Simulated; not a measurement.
# O, PBE: a self-consistent calculation at fixed positions

Program: an electronic-structure code (development build), plane waves with its own PAW datasets. The system is an isolated atom, molecule or cluster in a periodic box.

## Input

Lengths are in Å, energies in eV and positions fractional. Keys for the starting density, mixing and convergence are left out.

```yaml
crystal:
  lattice:
    - [11.034419, 0.0, 0.0]
    - [0.0, 11.906479, 0.0]
    - [0.0, 0.0, 11.506003]
  atoms:
    - { symbol: O, position: [0.986058, 0.204472, 0.832352] }
kpoints:
  mp_grid: { grid: [1, 1, 1], shift: [0.0, 0.0, 0.0] }
magnetization:
  spin_polarized: false
scf:
  occupations: { method: fermi_dirac, width: 0.0496 }
  lower_state_search: "off"
hamiltonian:
  pseudopotentials: { kind: paw }
  xc: pbe
basis:
  ecutwfc: 420
```

## Result

- Free energy: -560.1468 eV per cell, -560.1468 eV per atom (its zero depends on the PAW datasets)
- Energy extrapolated to zero smearing: -560.0521 eV per cell
- Valence electrons: 6
- k-points at the start of the run: 1
- Spin: not polarised

Electrons near each atom are the smooth valence density's integral over a sphere (radii in Å: O 0.95). The spheres may overlap, only waves up to 11 Å⁻¹ are summed, and the values aren't ionic charges.

| Atom | Electrons |
|---|---|
| O 1 | 5.00 |

Long-wave Fourier components of the smooth valence density, as its integral over the cell times exp(-iG·r), in electrons:

| h k l | d, Å | Re | Im |
|---|---|---|---|
| 0 1 0 | 11.906 | 1.65 | -5.61 |
| 0 0 1 | 11.506 | 2.89 | 5.07 |
| 1 0 0 | 11.034 | 5.81 | 0.51 |
| 0 1 1 | 8.274 | 5.54 | -1.31 |
| 0 1 -1 | 8.274 | -3.96 | -4.10 |
| 1 1 0 | 8.093 | 2.07 | -5.29 |
| 1 -1 0 | 8.093 | 1.12 | 5.57 |
| 1 0 1 | 7.964 | 2.36 | 5.16 |
| 1 0 -1 | 7.964 | 3.23 | -4.66 |
| 1 1 1 | 6.620 | 5.48 | -0.79 |
| 1 1 -1 | 6.620 | -3.48 | -4.31 |
| 1 -1 1 | 6.620 | -4.18 | 3.63 |
| 1 -1 -1 | 6.620 | 5.26 | 1.74 |
| 0 2 0 | 5.953 | -4.57 | -2.94 |

This state isn't known to be the ground state.
